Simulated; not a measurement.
# LaSn3, r2SCAN: a self-consistent calculation at fixed positions

Program: an electronic-structure code (development build), plane waves with its own PAW datasets. The cell is a known structure type with other elements put in, at an estimated volume. It was generated, and needn't be a real material.

## Input

Lengths are in Å, energies in eV and positions fractional. Keys for the starting density, mixing and convergence are left out.

```yaml
crystal:
  lattice:
    - [4.897021, 0.0, 0.0]
    - [0.0, 4.897021, 0.0]
    - [0.0, 0.0, 4.897021]
  atoms:
    - { symbol: La, position: [0.0, 0.0, 0.0] }
    - { symbol: Sn, position: [0.0, 0.5, 0.5] }
    - { symbol: Sn, position: [0.5, 0.0, 0.5] }
    - { symbol: Sn, position: [0.5, 0.5, 0.0] }
kpoints:
  mp_grid: { grid: [4, 4, 4], shift: [0.0, 0.0, 0.0] }
magnetization:
  spin_polarized: false
scf:
  occupations: { method: fermi_dirac }
  lower_state_search: "off"
hamiltonian:
  pseudopotentials: { kind: paw }
  xc: r2scan
basis:
  ecutwfc: 500
```

## Result

- Free energy: -24382.7237 eV per cell, -6095.6809 eV per atom (its zero depends on the PAW datasets)
- Energy extrapolated to zero smearing: -24382.6754 eV per cell
- Valence electrons: 53
- k-points at the start of the run: 10
- Spin: not polarised

Electrons near each atom are the smooth valence density's integral over a sphere (radii in Å: La 1.40, Sn 1.40). The spheres may overlap, only waves up to 11 Å⁻¹ are summed, and the values aren't ionic charges.

| Atom | Electrons |
|---|---|
| La 1 | 8.17 |
| Sn 2 | 12.15 |
| Sn 3 | 12.15 |
| Sn 4 | 12.15 |

Long-wave Fourier components of the smooth valence density, as its integral over the cell times exp(-iG·r), in electrons:

| h k l | d, Å | Re | Im |
|---|---|---|---|
| 0 0 1 | 4.897 | -3.95 | 0.00 |
| 0 1 0 | 4.897 | -3.95 | 0.00 |
| 1 0 0 | 4.897 | -3.95 | 0.00 |
| 0 1 1 | 3.463 | -4.27 | 0.00 |
| 0 1 -1 | 3.463 | -4.27 | 0.00 |
| 1 0 1 | 3.463 | -4.27 | 0.00 |
| 1 0 -1 | 3.463 | -4.27 | 0.00 |
| 1 1 0 | 3.463 | -4.27 | 0.00 |
| 1 -1 0 | 3.463 | -4.27 | 0.00 |
| 1 1 1 | 2.827 | 26.6 | 0.00 |
| 1 1 -1 | 2.827 | 26.6 | 0.00 |
| 1 -1 1 | 2.827 | 26.6 | 0.00 |
| 1 -1 -1 | 2.827 | 26.6 | 0.00 |
| 0 0 2 | 2.449 | 22.5 | 0.00 |

This state isn't known to be the ground state.
